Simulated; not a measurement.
# K2O6N2, r2SCAN: a self-consistent calculation at fixed positions

Program: an electronic-structure code (development build), plane waves with its own PAW datasets. The cell is disordered. It was generated, and needn't be a real material. It carries a charge of -2 e.

## Input

Lengths are in Å, energies in eV and positions fractional. Keys for the starting density, mixing and convergence are left out.

```yaml
crystal:
  lattice:
    - [4.910271, 0.450971, -0.367604]
    - [0.434508, 5.896806, -0.033359]
    - [-0.151159, 0.671436, 4.627705]
  atoms:
    - { symbol: K, position: [0.247232, 0.317626, 0.020567] }
    - { symbol: K, position: [0.676353, 0.754641, 0.110673] }
    - { symbol: O, position: [0.763355, 0.196158, 0.860618] }
    - { symbol: O, position: [0.342213, 0.683733, 0.665601] }
    - { symbol: O, position: [0.206323, 0.682476, 0.305995] }
    - { symbol: O, position: [0.134186, 0.898369, 0.95945] }
    - { symbol: O, position: [0.515395, 0.295644, 0.549711] }
    - { symbol: O, position: [0.754529, 0.504653, 0.646372] }
    - { symbol: "N", position: [0.473073, 0.996561, 0.521826] }
    - { symbol: "N", position: [0.976486, 0.256597, 0.511564] }
kpoints:
  mp_grid: { grid: [4, 3, 4], shift: [0.0, 0.5, 0.5] }
magnetization:
  spin_polarized: false
scf:
  occupations: { method: gaussian, width: 0.1619 }
  lower_state_search: "off"
hamiltonian:
  pseudopotentials: { kind: paw }
  xc: r2scan
total_charge: -2
basis:
  ecutwfc: 500
```

## Result

- Free energy: -7227.9250 eV per cell, -722.7925 eV per atom (its zero depends on the PAW datasets)
- Energy extrapolated to zero smearing: -7227.8627 eV per cell
- Valence electrons: 66
- k-points at the start of the run: 24
- Spin: not polarised

Electrons near each atom are the smooth valence density's integral over a sphere (radii in Å: K 1.40, O 0.95, N 1.02). The spheres may overlap, only waves up to 11 Å⁻¹ are summed, and the values aren't ionic charges.

| Atom | Electrons |
|---|---|
| K 1 | 7.99 |
| K 2 | 7.98 |
| O 3 | 5.39 |
| O 4 | 5.37 |
| O 5 | 5.41 |
| O 6 | 5.38 |
| O 7 | 5.40 |
| O 8 | 5.42 |
| N 9 | 4.35 |
| N 10 | 4.29 |

Long-wave Fourier components of the smooth valence density, as the integral over the cell of the density times exp(-iG·r), in electrons:

| h k l | d, Å | Re | Im |
|---|---|---|---|
| 0 1 0 | 5.764 | -3.74 | -0.54 |
| 1 0 0 | 4.844 | -5.48 | -3.32 |
| 0 0 1 | 4.604 | -0.63 | 6.48 |
| 1 1 0 | 4.087 | 5.18 | -2.57 |
| 0 1 1 | 3.900 | 13.0 | 2.17 |
| 1 0 -1 | 3.552 | 11.7 | 0.40 |
| 1 -1 0 | 3.419 | -4.25 | 0.63 |
| 0 1 -1 | 3.355 | -2.42 | 4.19 |
| 1 0 1 | 3.157 | 1.72 | -3.83 |
| 1 1 1 | 3.071 | 0.99 | 10.5 |
| 1 1 -1 | 3.042 | -7.05 | -5.96 |
| 1 -1 -1 | 3.006 | 7.79 | 7.30 |
| 0 2 0 | 2.882 | -14.9 | 1.46 |
| 1 2 0 | 2.698 | 4.06 | 3.50 |

This state isn't known to be the ground state.
